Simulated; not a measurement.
# Ge2Co2Na4O8, PBE: a self-consistent calculation at fixed positions

Program: an electronic-structure code (development build), plane waves with its own PAW datasets. The cell is a known structure type with other elements put in, then strained and with its atoms displaced. It was generated, and needn't be a real material.

## Input

Lengths are in Å, energies in eV and positions fractional. Keys for the starting density, mixing and convergence are left out.

```yaml
crystal:
  lattice:
    - [7.173685, -0.017724, 0.030902]
    - [-0.01383, 5.579614, -0.00971]
    - [0.029173, -0.009283, 5.314818]
  symmetry: { detect: false, time_reversal: true }
  atoms:
    - { symbol: Ge, position: [0.248427, 0.670346, 0.001843] }
    - { symbol: Ge, position: [0.740892, 0.323393, 0.504173] }
    - { symbol: Co, position: [0.00114, 0.164337, 0.981382], spin: 3.0 }
    - { symbol: Co, position: [0.490147, 0.83368, 0.508818], spin: 3.0 }
    - { symbol: Na, position: [0.241761, 0.319493, 0.493441] }
    - { symbol: Na, position: [0.753119, 0.68115, 0.987682] }
    - { symbol: Na, position: [0.994427, 0.812318, 0.489404] }
    - { symbol: Na, position: [0.497771, 0.183867, 0.98882] }
    - { symbol: O, position: [0.227116, 0.368626, 0.91446] }
    - { symbol: O, position: [0.722469, 0.619412, 0.420895] }
    - { symbol: O, position: [0.282263, 0.703861, 0.337456] }
    - { symbol: O, position: [0.779678, 0.291017, 0.828317] }
    - { symbol: O, position: [0.045592, 0.844779, 0.946136] }
    - { symbol: O, position: [0.549526, 0.163012, 0.426854] }
    - { symbol: O, position: [0.458633, 0.795973, 0.852836] }
    - { symbol: O, position: [0.94297, 0.206445, 0.368824] }
kpoints:
  mp_grid: { grid: [3, 3, 4], shift: [0.5, 0.0, 0.5] }
magnetization:
  spin_polarized: true
scf:
  occupations: { method: gaussian, width: 0.2986 }
  lower_state_search: standard
hamiltonian:
  pseudopotentials: { kind: paw }
  xc: pbe
basis:
  ecutwfc: 420
```

## Result

- Free energy: -29330.7043 eV per cell, -1833.1690 eV per atom (its zero depends on the PAW datasets)
- Energy extrapolated to zero smearing: -29330.6963 eV per cell
- Valence electrons: 146
- k-points at the start of the run: 18
- Spin: collinear
- Total spin moment of the cell: about 0.0 μB

Electrons near each atom are the smooth valence density's integral over a sphere (radii in Å: Ge 1.40, Co 1.39, Na 1.40, O 0.95). The spheres may overlap, only waves up to 11 Å⁻¹ are summed, and the values aren't ionic charges. The spin moments are the program's own, from other spheres that don't overlap.

| Atom | Electrons | Spin moment, μB |
|---|---|---|
| Ge 1 | 14.63 | 0.00 |
| Ge 2 | 15.45 | 0.00 |
| Co 3 | 16.89 | -2.23 |
| Co 4 | 16.99 | 2.25 |
| Na 5 | 8.42 | 0.00 |
| Na 6 | 8.41 | 0.00 |
| Na 7 | 8.43 | 0.00 |
| Na 8 | 8.48 | 0.00 |
| O 9 | 5.75 | -0.06 |
| O 10 | 5.76 | 0.06 |
| O 11 | 5.74 | 0.07 |
| O 12 | 5.77 | -0.08 |
| O 13 | 5.78 | -0.06 |
| O 14 | 5.82 | 0.06 |
| O 15 | 5.73 | 0.07 |
| O 16 | 5.74 | -0.06 |

Long-wave Fourier components of the smooth valence density, as its integral over the cell times exp(-iG·r), in electrons:

| h k l | d, Å | Re | Im |
|---|---|---|---|
| 1 0 0 | 7.173 | -0.37 | -0.19 |
| 0 1 0 | 5.580 | 2.02 | -0.61 |
| 0 0 1 | 5.315 | -0.73 | 3.11 |
| 1 -1 0 | 4.415 | -14.7 | 14.8 |
| 1 1 0 | 4.394 | 15.3 | -14.8 |
| 1 0 1 | 4.290 | 17.9 | -17.2 |
| 1 0 -1 | 4.250 | 20.6 | -14.3 |
| 0 1 -1 | 3.855 | -1.87 | -3.02 |
| 0 1 1 | 3.842 | 3.18 | -0.86 |
| 2 0 0 | 3.587 | 3.90 | 1.20 |
| 1 -1 1 | 3.411 | 9.01 | 5.29 |
| 1 1 1 | 3.392 | 11.1 | 5.33 |
| 1 -1 -1 | 3.381 | 13.0 | 6.10 |
| 1 1 -1 | 3.381 | 4.30 | 8.42 |

This state isn't known to be the ground state.
